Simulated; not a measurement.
# Cd4P6Br2, r2SCAN: a self-consistent calculation at fixed positions

Program: an electronic-structure code (development build), plane waves with its own PAW datasets. The cell is strained, with displaced atoms. It was generated, and needn't be a real material.

## Input

Lengths are in Å, energies in eV and positions fractional. Keys for the starting density, mixing and convergence are left out.

```yaml
crystal:
  lattice:
    - [4.025895, 4.441755, -0.035582]
    - [4.080616, -4.490388, -0.085014]
    - [1.462698, -0.048431, -7.63325]
  atoms:
    - { symbol: Cd, position: [0.122256, 0.828448, 0.025967] }
    - { symbol: Cd, position: [0.888166, 0.136484, 0.502083] }
    - { symbol: Cd, position: [0.615365, 0.367063, 0.930326] }
    - { symbol: Cd, position: [0.338967, 0.656432, 0.436102] }
    - { symbol: P, position: [0.186628, 0.119681, 0.701417] }
    - { symbol: P, position: [0.096021, 0.162288, 0.189262] }
    - { symbol: P, position: [0.041182, 0.469012, 0.975868] }
    - { symbol: P, position: [0.461447, 0.038624, 0.49725] }
    - { symbol: P, position: [0.427263, 0.333744, 0.215376] }
    - { symbol: P, position: [0.314379, 0.404455, 0.715936] }
    - { symbol: Br, position: [0.59762, 0.856313, 0.944961] }
    - { symbol: Br, position: [0.889563, 0.619581, 0.455385] }
kpoints:
  mp_grid: { grid: [3, 3, 3], shift: [0.5, 0.0, 0.0] }
magnetization:
  spin_polarized: false
scf:
  occupations: { method: fermi_dirac }
  lower_state_search: "off"
hamiltonian:
  pseudopotentials: { kind: paw }
  xc: r2scan
basis:
  ecutwfc: 500
```

## Result

- Free energy: -43215.0448 eV per cell, -3601.2537 eV per atom (its zero depends on the PAW datasets)
- Energy extrapolated to zero smearing: -43215.0441 eV per cell
- Valence electrons: 124
- k-points at the start of the run: 14
- Spin: not polarised

Electrons near each atom are the smooth valence density's integral over a sphere (radii in Å: Cd 1.40, P 1.39, Br 1.40). The spheres may overlap, only waves up to 11 Å⁻¹ are summed, and the values aren't ionic charges.

| Atom | Electrons |
|---|---|
| Cd 1 | 18.85 |
| Cd 2 | 18.77 |
| Cd 3 | 18.82 |
| Cd 4 | 18.80 |
| P 5 | 5.15 |
| P 6 | 4.63 |
| P 7 | 4.54 |
| P 8 | 4.46 |
| P 9 | 4.58 |
| P 10 | 5.07 |
| Br 11 | 6.10 |
| Br 12 | 6.12 |

Long-wave Fourier components of the smooth valence density, as its integral over the cell times exp(-iG·r), in electrons:

| h k l | d, Å | Re | Im |
|---|---|---|---|
| 0 0 1 | 7.610 | -0.36 | -1.07 |
| 0 1 0 | 5.963 | -2.69 | -0.95 |
| 1 0 0 | 5.905 | 2.95 | -10.0 |
| 0 1 1 | 5.105 | 6.90 | 2.10 |
| 1 0 1 | 5.029 | -14.6 | -4.29 |
| 1 -1 0 | 4.466 | -6.25 | -0.92 |
| 1 0 -1 | 4.371 | 4.45 | 5.96 |
| 0 1 -1 | 4.368 | -15.7 | 4.16 |
| 1 1 0 | 3.969 | 46.2 | 3.85 |
| 1 -1 -1 | 3.869 | -3.79 | -49.9 |
| 1 1 1 | 3.854 | 0.25 | 3.05 |
| 1 -1 1 | 3.834 | 8.03 | -43.6 |
| 0 0 2 | 3.805 | 53.2 | 17.6 |
| 0 1 2 | 3.468 | 1.14 | -5.26 |

This state isn't known to be the ground state.
